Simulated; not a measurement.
# F6FeCl, r2SCAN: a self-consistent calculation at fixed positions

Program: an electronic-structure code (development build), plane waves with its own PAW datasets. The cell is a known structure type with other elements put in, at an estimated volume. It was generated, and needn't be a real material.

## Input

Lengths are in Å, energies in eV and positions fractional. Keys for the starting density, mixing and convergence are left out.

```yaml
crystal:
  lattice:
    - [5.325758, 0.0, 0.0]
    - [-2.662879, 1.537416, 4.737267]
    - [2.662879, -4.612248, 0.0]
  atoms:
    - { symbol: F, position: [0.421, 0.249, 0.019] }
    - { symbol: F, position: [0.019, 0.249, 0.809] }
    - { symbol: F, position: [0.809, 0.249, 0.421] }
    - { symbol: F, position: [0.579, 0.751, 0.981] }
    - { symbol: F, position: [0.981, 0.751, 0.191] }
    - { symbol: F, position: [0.191, 0.751, 0.579] }
    - { symbol: Fe, position: [0.5, 0.5, 0.5], spin: 4.0 }
    - { symbol: Cl, position: [0.0, 0.0, 0.0] }
kpoints:
  mp_grid: { grid: [4, 4, 4], shift: [0.0, 0.0, 0.0] }
magnetization:
  spin_polarized: true
scf:
  occupations: { method: fermi_dirac, width: 0.0204 }
hamiltonian:
  pseudopotentials: { kind: paw }
  xc: r2scan
basis:
  ecutwfc: 500
```

## Result

- Free energy: -10415.8733 eV per cell, -1301.9842 eV per atom (its zero depends on the PAW datasets)
- Energy extrapolated to zero smearing: -10415.8716 eV per cell
- Valence electrons: 65
- k-points at the start of the run: 36 (the crystal's symmetry wasn't imposed)
- Spin: collinear
- Total spin moment of the cell: about 3.0 μB

Electrons near each atom are the smooth valence density's integral over a sphere (radii in Å: F 0.96, Fe 1.40, Cl 1.28). The spheres may overlap, only waves up to 11 Å⁻¹ are summed, and the values aren't ionic charges. The spin moments are the program's own, from other spheres that don't overlap.

| Atom | Electrons | Spin moment, μB |
|---|---|---|
| F 1 | 6.58 | -0.09 |
| F 2 | 6.56 | -0.02 |
| F 3 | 6.57 | -0.07 |
| F 4 | 6.58 | -0.09 |
| F 5 | 6.56 | -0.02 |
| F 6 | 6.57 | -0.07 |
| Fe 7 | 14.28 | 3.80 |
| Cl 8 | 5.86 | -0.46 |

Long-wave Fourier components of the smooth valence density, as its integral over the cell times exp(-iG·r), in electrons:

| h k l | d, Å | Re | Im |
|---|---|---|---|
| 0 1 0 | 4.737 | -8.16 | 0.00 |
| 0 0 1 | 4.387 | -2.42 | 0.00 |
| 1 0 0 | 4.387 | -2.45 | 0.00 |
| 1 -1 1 | 4.387 | -2.37 | 0.00 |
| 0 1 -1 | 3.869 | 12.4 | 0.00 |
| 1 0 1 | 3.869 | 12.4 | 0.00 |
| 1 -1 0 | 3.869 | 12.4 | 0.00 |
| 0 1 1 | 2.815 | 17.2 | 0.00 |
| 1 1 0 | 2.815 | 17.1 | 0.00 |
| 1 -2 1 | 2.815 | 17.1 | 0.00 |
| 1 0 -1 | 2.663 | -0.53 | 0.00 |
| 1 -1 2 | 2.663 | -0.38 | 0.00 |
| 2 -1 1 | 2.663 | -0.48 | 0.00 |
| 0 2 -1 | 2.420 | -12.3 | 0.00 |

This state isn't known to be the ground state.
